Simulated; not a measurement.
# CuSe, r2SCAN: a self-consistent calculation at fixed positions

Program: an electronic-structure code (development build), plane waves with its own PAW datasets. The cell is a known structure type with other elements put in, at an estimated volume. It was generated, and needn't be a real material.

## Input

Lengths are in Å, energies in eV and positions fractional. Keys for the starting density, mixing and convergence are left out.

```yaml
crystal:
  lattice:
    - [0.0, 2.679399, 2.679399]
    - [2.679399, 0.0, 2.679399]
    - [2.679399, 2.679399, 0.0]
  atoms:
    - { symbol: Cu, position: [0.0, 0.0, 0.0] }
    - { symbol: Se, position: [0.25, 0.25, 0.25] }
kpoints:
  mp_grid: { grid: [6, 6, 6], shift: [0.0, 0.0, 0.0] }
magnetization:
  spin_polarized: false
scf:
  occupations: { method: fermi_dirac, width: 0.0144 }
  lower_state_search: "off"
hamiltonian:
  pseudopotentials: { kind: paw }
  xc: r2scan
basis:
  ecutwfc: 500
```

## Result

- Free energy: -12109.7111 eV per cell, -6054.8555 eV per atom (its zero depends on the PAW datasets)
- Energy extrapolated to zero smearing: -12109.7099 eV per cell
- Valence electrons: 35
- k-points at the start of the run: 16
- Spin: not polarised

Electrons near each atom are the smooth valence density's integral over a sphere (radii in Å: Cu 1.40, Se 1.40). The spheres may overlap, only waves up to 11 Å⁻¹ are summed, and the values aren't ionic charges.

| Atom | Electrons |
|---|---|
| Cu 1 | 18.90 |
| Se 2 | 15.27 |

Long-wave Fourier components of the smooth valence density, as the integral over the cell of the density times exp(-iG·r), in electrons:

| h k l | d, Å | Re | Im |
|---|---|---|---|
| 0 0 1 | 3.094 | 14.7 | -11.1 |
| 0 1 0 | 3.094 | 14.7 | -11.1 |
| 1 0 0 | 3.094 | 14.7 | -11.1 |
| 1 1 1 | 3.094 | 14.7 | 11.1 |
| 0 1 1 | 2.679 | 3.71 | 0.00 |
| 1 0 1 | 2.679 | 3.71 | 0.00 |
| 1 1 0 | 2.679 | 3.71 | 0.00 |
| 0 1 -1 | 1.895 | 18.2 | 0.00 |
| 1 0 -1 | 1.895 | 18.2 | 0.00 |
| 1 1 2 | 1.895 | 18.2 | 0.00 |
| 1 -1 0 | 1.895 | 18.2 | 0.00 |
| 1 2 1 | 1.895 | 18.2 | 0.00 |
| 2 1 1 | 1.895 | 18.2 | 0.00 |
| 0 1 2 | 1.616 | 9.34 | 6.13 |

This state isn't known to be the ground state.
